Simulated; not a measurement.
# Cl6Al2, PBE: a self-consistent calculation at fixed positions

Program: an electronic-structure code (development build), plane waves with its own PAW datasets. The cell is a known structure type with other elements put in, then strained and with its atoms displaced. It was generated, and needn't be a real material.

## Input

Lengths are in Å, energies in eV and positions fractional. Keys for the starting density, mixing and convergence are left out.

```yaml
crystal:
  lattice:
    - [0.065483, 6.956074, -0.037973]
    - [5.916974, -3.42097, -0.049015]
    - [-1.755546, 3.491978, -5.687089]
  atoms:
    - { symbol: Cl, position: [0.757396, 0.007589, 0.011728] }
    - { symbol: Cl, position: [0.262848, 0.997224, 0.011201] }
    - { symbol: Cl, position: [0.301221, 0.165897, 0.549139] }
    - { symbol: Cl, position: [0.698313, 0.817869, 0.442466] }
    - { symbol: Cl, position: [0.21521, 0.563262, 0.151431] }
    - { symbol: Cl, position: [0.798235, 0.455742, 0.827016] }
    - { symbol: Al, position: [0.338719, 0.927765, 0.255014] }
    - { symbol: Al, position: [0.665802, 0.065861, 0.766629] }
kpoints:
  mp_grid: { grid: [3, 3, 3], shift: [0.0, 0.5, 0.0] }
magnetization:
  spin_polarized: false
scf:
  occupations: { method: fermi_dirac }
  lower_state_search: "off"
hamiltonian:
  pseudopotentials: { kind: paw }
  xc: pbe
basis:
  ecutwfc: 420
```

## Result

- Free energy: -7563.0942 eV per cell, -945.3868 eV per atom (its zero depends on the PAW datasets)
- Energy extrapolated to zero smearing: -7563.0942 eV per cell
- Valence electrons: 48
- k-points at the start of the run: 14
- Spin: not polarised

Electrons near each atom are the smooth valence density's integral over a sphere (radii in Å: Cl 1.28, Al 1.40). The spheres may overlap, only waves up to 11 Å⁻¹ are summed, and the values aren't ionic charges.

| Atom | Electrons |
|---|---|
| Cl 1 | 6.23 |
| Cl 2 | 6.26 |
| Cl 3 | 6.36 |
| Cl 4 | 6.27 |
| Cl 5 | 6.28 |
| Cl 6 | 6.20 |
| Al 7 | 2.98 |
| Al 8 | 2.42 |

Long-wave Fourier components of the smooth valence density, as the integral over the cell of the density times exp(-iG·r), in electrons:

| h k l | d, Å | Re | Im |
|---|---|---|---|
| 0 1 0 | 5.694 | 8.73 | 0.84 |
| 0 0 1 | 5.688 | 6.74 | -0.74 |
| 1 0 0 | 5.646 | -2.64 | -0.09 |
| 1 -1 1 | 5.599 | -2.67 | 0.77 |
| 1 0 1 | 5.014 | -3.72 | 0.23 |
| 1 -1 0 | 4.915 | -1.64 | -0.41 |
| 0 1 -1 | 4.776 | -6.46 | 1.43 |
| 0 1 1 | 3.543 | 5.92 | -0.89 |
| 2 -1 1 | 3.477 | 9.82 | 1.55 |
| 1 1 0 | 3.470 | -7.57 | -0.55 |
| 1 -1 2 | 3.446 | 9.66 | 1.19 |
| 1 0 -1 | 3.435 | 8.81 | -0.82 |
| 1 -2 1 | 3.416 | -9.75 | 0.72 |
| 1 1 1 | 3.024 | 12.7 | 0.38 |

This state isn't known to be the ground state.
